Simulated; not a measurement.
# FeF6Rb2La, PBE: a self-consistent calculation at fixed positions

Program: an electronic-structure code (development build), plane waves with its own PAW datasets. The cell is a known structure type with other elements put in, at an estimated volume. It was generated, and needn't be a real material.

## Input

Lengths are in Å, energies in eV and positions fractional. Keys for the starting density, mixing and convergence are left out.

```yaml
crystal:
  lattice:
    - [0.0, 4.388589, 4.388589]
    - [4.388589, 0.0, 4.388589]
    - [4.388589, 4.388589, 0.0]
  atoms:
    - { symbol: Fe, position: [0.0, 0.0, 0.0] }
    - { symbol: F, position: [0.7843, 0.2157, 0.2157] }
    - { symbol: F, position: [0.2157, 0.7843, 0.2157] }
    - { symbol: F, position: [0.2157, 0.7843, 0.7843] }
    - { symbol: F, position: [0.7843, 0.2157, 0.7843] }
    - { symbol: F, position: [0.2157, 0.2157, 0.7843] }
    - { symbol: F, position: [0.7843, 0.7843, 0.2157] }
    - { symbol: Rb, position: [0.25, 0.25, 0.25] }
    - { symbol: Rb, position: [0.75, 0.75, 0.75] }
    - { symbol: La, position: [0.5, 0.5, 0.5] }
kpoints:
  mp_grid: { grid: [4, 4, 4], shift: [0.0, 0.0, 0.0] }
magnetization:
  spin_polarized: false
scf:
  occupations: { method: fermi_dirac }
  lower_state_search: "off"
hamiltonian:
  pseudopotentials: { kind: paw }
  xc: pbe
basis:
  ecutwfc: 420
```

## Result

- Free energy: -22123.2989 eV per cell, -2212.3299 eV per atom (its zero depends on the PAW datasets)
- Energy extrapolated to zero smearing: -22123.1477 eV per cell
- Valence electrons: 87
- k-points at the start of the run: 8
- Spin: not polarised

Electrons near each atom are the smooth valence density's integral over a sphere (radii in Å: Fe 1.40, F 0.96, Rb 1.40, La 1.40). The spheres may overlap, only waves up to 11 Å⁻¹ are summed, and the values aren't ionic charges.

| Atom | Electrons |
|---|---|
| Fe 1 | 16.95 |
| F 2 | 6.73 |
| F 3 | 6.73 |
| F 4 | 6.73 |
| F 5 | 6.73 |
| F 6 | 6.73 |
| F 7 | 6.73 |
| Rb 8 | 7.46 |
| Rb 9 | 7.46 |
| La 10 | 8.25 |

Long-wave Fourier components of the smooth valence density, as its integral over the cell times exp(-iG·r), in electrons:

| h k l | d, Å | Re | Im |
|---|---|---|---|
| 0 0 1 | 5.067 | 15.0 | 0.00 |
| 0 1 0 | 5.067 | 15.0 | 0.00 |
| 1 0 0 | 5.067 | 15.0 | 0.00 |
| 1 1 1 | 5.067 | 15.0 | 0.00 |
| 0 1 1 | 4.389 | 21.8 | 0.00 |
| 1 0 1 | 4.389 | 21.8 | 0.00 |
| 1 1 0 | 4.389 | 21.8 | 0.00 |
| 0 1 -1 | 3.103 | 15.4 | 0.00 |
| 1 0 -1 | 3.103 | 15.4 | 0.00 |
| 1 1 2 | 3.103 | 15.4 | 0.00 |
| 1 2 1 | 3.103 | 15.4 | 0.00 |
| 1 -1 0 | 3.103 | 15.4 | 0.00 |
| 2 1 1 | 3.103 | 15.4 | 0.00 |
| 0 1 2 | 2.646 | 5.51 | 0.00 |

This state isn't known to be the ground state.
